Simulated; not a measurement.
# OCH2, r2SCANh: a self-consistent calculation at fixed positions

Program: an electronic-structure code (development build), plane waves with its own PAW datasets. The system is an isolated atom, molecule or cluster in a periodic box.

## Input

Lengths are in Å, energies in eV and positions fractional. Keys for the starting density, mixing and convergence are left out.

```yaml
crystal:
  lattice:
    - [10.970229, 0.0, 0.0]
    - [0.0, 11.51961, 0.0]
    - [0.0, 0.0, 11.472618]
  atoms:
    - { symbol: O, position: [0.551658785, 0.426959411, 0.441174751] }
    - { symbol: C, position: [0.480810518, 0.500076788, 0.485373957] }
    - { symbol: H, position: [0.452655767, 0.573040589, 0.428708248] }
    - { symbol: H, position: [0.448341215, 0.496066086, 0.571291752] }
kpoints:
  mp_grid: { grid: [1, 1, 1], shift: [0, 0, 0] }
magnetization:
  spin_polarized: false
scf:
  occupations: { method: fixed }
hamiltonian:
  pseudopotentials: { kind: paw }
  xc: r2scanh
basis:
  ecutwfc: 500
```

## Result

- Free energy: -850.2538 eV per cell, -212.5635 eV per atom (its zero depends on the PAW datasets)
- Valence electrons: 12
- k-points at the start of the run: 1
- Spin: not polarised

Electrons near each atom are the smooth valence density's integral over a sphere (radii in Å: O 0.95, C 1.06, H 0.66). The spheres may overlap, only waves up to 11 Å⁻¹ are summed, and the values aren't ionic charges.

| Atom | Electrons |
|---|---|
| O 1 | 5.86 |
| C 2 | 4.89 |
| H 3 | 0.87 |
| H 4 | 0.94 |

Long-wave Fourier components of the smooth valence density, as its integral over the cell times exp(-iG·r), in electrons:

| h k l | d, Å | Re | Im |
|---|---|---|---|
| 0 1 0 | 11.520 | -10.9 | -2.36 |
| 0 0 1 | 11.473 | -11.0 | -2.58 |
| 1 0 0 | 10.970 | -11.2 | 0.99 |
| 0 1 1 | 8.129 | 9.24 | 4.40 |
| 0 1 -1 | 8.129 | 10.8 | -0.09 |
| 1 1 0 | 7.944 | 11.1 | 1.38 |
| 1 -1 0 | 7.944 | 9.17 | -2.96 |
| 1 0 1 | 7.929 | 10.9 | 1.50 |
| 1 0 -1 | 7.929 | 9.60 | -3.27 |
| 1 1 1 | 6.531 | -10.1 | -3.71 |
| 1 1 -1 | 6.531 | -10.4 | 1.15 |
| 1 -1 1 | 6.531 | -9.78 | 0.95 |
| 1 -1 -1 | 6.531 | -7.14 | 4.41 |
| 0 2 0 | 5.760 | 8.05 | 3.91 |

This state isn't known to be the ground state.
